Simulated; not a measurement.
# O6Sr2CuTe, PBE: a self-consistent calculation at fixed positions

Program: an electronic-structure code (development build), plane waves with its own PAW datasets. The cell is strained, with displaced atoms. It was generated, and needn't be a real material.

## Input

Lengths are in Å, energies in eV and positions fractional. Keys for the starting density, mixing and convergence are left out.

```yaml
crystal:
  lattice:
    - [-0.046454, 5.436215, -0.056212]
    - [5.553094, -0.046454, 0.008761]
    - [2.746491, 2.738697, -4.283688]
  atoms:
    - { symbol: O, position: [0.249354, 0.292752, 0.991276] }
    - { symbol: O, position: [0.323583, 0.772279, 0.979598] }
    - { symbol: O, position: [0.764996, 0.711261, 0.990317] }
    - { symbol: O, position: [0.71128, 0.163405, 0.023126] }
    - { symbol: O, position: [0.268769, 0.259967, 0.435935] }
    - { symbol: O, position: [0.712202, 0.691146, 0.559853] }
    - { symbol: Sr, position: [0.720453, 0.193121, 0.553894] }
    - { symbol: Sr, position: [0.266965, 0.733688, 0.509038] }
    - { symbol: Cu, position: [0.045324, 0.016572, 0.970802] }
    - { symbol: Te, position: [0.54594, 0.522307, 0.973923] }
kpoints:
  mp_grid: { grid: [4, 4, 4], shift: [0.5, 0.5, 0.5] }
magnetization:
  spin_polarized: false
scf:
  occupations: { method: fermi_dirac }
  lower_state_search: "off"
hamiltonian:
  pseudopotentials: { kind: paw }
  xc: pbe
basis:
  ecutwfc: 420
```

## Result

- Free energy: -24097.9362 eV per cell, -2409.7936 eV per atom (its zero depends on the PAW datasets)
- Energy extrapolated to zero smearing: -24097.8732 eV per cell
- Valence electrons: 91
- k-points at the start of the run: 32
- Spin: not polarised

Electrons near each atom are the smooth valence density's integral over a sphere (radii in Å: O 0.95, Sr 1.40, Cu 1.40, Te 1.40). The spheres may overlap, only waves up to 11 Å⁻¹ are summed, and the values aren't ionic charges.

| Atom | Electrons |
|---|---|
| O 1 | 5.71 |
| O 2 | 5.83 |
| O 3 | 6.00 |
| O 4 | 5.64 |
| O 5 | 5.68 |
| O 6 | 5.83 |
| Sr 7 | 8.10 |
| Sr 8 | 8.04 |
| Cu 9 | 18.69 |
| Te 10 | 16.25 |

Long-wave Fourier components of the smooth valence density, as its integral over the cell times exp(-iG·r), in electrons:

| h k l | d, Å | Re | Im |
|---|---|---|---|
| 0 1 0 | 4.658 | 4.84 | 0.67 |
| 0 1 1 | 4.645 | 2.26 | 1.01 |
| 1 0 1 | 4.625 | 0.55 | -0.15 |
| 1 0 0 | 4.540 | -2.63 | -1.15 |
| 0 0 1 | 4.259 | 26.2 | 7.77 |
| 1 -1 0 | 3.917 | 24.9 | -0.28 |
| 1 1 1 | 3.852 | 22.9 | -3.92 |
| 1 -1 1 | 2.908 | 23.4 | 0.47 |
| 1 1 2 | 2.875 | 23.1 | -4.20 |
| 1 -1 -1 | 2.859 | 22.0 | -4.97 |
| 1 1 0 | 2.839 | 19.2 | -7.39 |
| 0 2 1 | 2.776 | 24.5 | 0.41 |
| 2 0 1 | 2.717 | 21.6 | -6.60 |
| 1 0 2 | 2.538 | 10.5 | 0.97 |

This state isn't known to be the ground state.
